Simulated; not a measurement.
# B4Ni4Co4, PBE: a self-consistent calculation at fixed positions

Program: an electronic-structure code (development build), plane waves with its own PAW datasets. The cell is a known structure type with other elements put in, at an estimated volume. It was generated, and needn't be a real material.

## Input

Lengths are in Å, energies in eV and positions fractional. Keys for the starting density, mixing and convergence are left out.

```yaml
crystal:
  lattice:
    - [5.444362, 0.0, 0.0]
    - [0.0, 3.069121, 0.0]
    - [0.0, 0.0, 6.277018]
  atoms:
    - { symbol: B, position: [0.77, 0.25, 0.59] }
    - { symbol: B, position: [0.73, 0.75, 0.09] }
    - { symbol: B, position: [0.27, 0.25, 0.91] }
    - { symbol: B, position: [0.23, 0.75, 0.41] }
    - { symbol: Ni, position: [0.022, 0.25, 0.174] }
    - { symbol: Ni, position: [0.478, 0.75, 0.674] }
    - { symbol: Ni, position: [0.522, 0.25, 0.326] }
    - { symbol: Ni, position: [0.978, 0.75, 0.826] }
    - { symbol: Co, position: [0.148, 0.25, 0.566] }
    - { symbol: Co, position: [0.352, 0.75, 0.066] }
    - { symbol: Co, position: [0.648, 0.25, 0.934] }
    - { symbol: Co, position: [0.852, 0.75, 0.434] }
kpoints:
  mp_grid: { grid: [4, 6, 3], shift: [0.0, 0.0, 0.5] }
magnetization:
  spin_polarized: false
scf:
  occupations: { method: cold, width: 0.0439 }
  lower_state_search: "off"
hamiltonian:
  pseudopotentials: { kind: paw }
  xc: pbe
basis:
  ecutwfc: 420
```

## Result

- Free energy: -44488.3455 eV per cell, -3707.3621 eV per atom (its zero depends on the PAW datasets)
- Energy extrapolated to zero smearing: -44488.3439 eV per cell
- Valence electrons: 152
- k-points at the start of the run: 24
- Spin: not polarised

Electrons near each atom are the smooth valence density's integral over a sphere (radii in Å: B 1.15, Ni 1.38, Co 1.39). The spheres may overlap, only waves up to 11 Å⁻¹ are summed, and the values aren't ionic charges.

| Atom | Electrons |
|---|---|
| B 1 | 3.32 |
| B 2 | 3.32 |
| B 3 | 3.32 |
| B 4 | 3.32 |
| Ni 5 | 18.06 |
| Ni 6 | 18.06 |
| Ni 7 | 18.06 |
| Ni 8 | 18.06 |
| Co 9 | 17.86 |
| Co 10 | 17.86 |
| Co 11 | 17.86 |
| Co 12 | 17.86 |

Long-wave Fourier components of the smooth valence density, as its integral over the cell times exp(-iG·r), in electrons:

| h k l | d, Å | Re | Im |
|---|---|---|---|
| 1 0 1 | 4.113 | -4.33 | 0.00 |
| 1 0 -1 | 4.113 | -4.33 | 0.00 |
| 0 0 2 | 3.139 | 5.55 | 0.00 |
| 0 1 1 | 2.757 | -24.3 | 0.00 |
| 0 1 -1 | 2.757 | 24.3 | 0.00 |
| 2 0 0 | 2.722 | 31.7 | 0.00 |
| 1 0 2 | 2.719 | -29.9 | 0.00 |
| 1 0 -2 | 2.719 | 29.9 | 0.00 |
| 2 0 1 | 2.497 | 4.97 | 0.00 |
| 2 0 -1 | 2.497 | -4.97 | 0.00 |
| 1 1 1 | 2.460 | 26.7 | 0.00 |
| 1 1 -1 | 2.460 | 26.7 | 0.00 |
| 1 -1 1 | 2.460 | -26.7 | 0.00 |
| 1 -1 -1 | 2.460 | -26.7 | 0.00 |

This state isn't known to be the ground state.
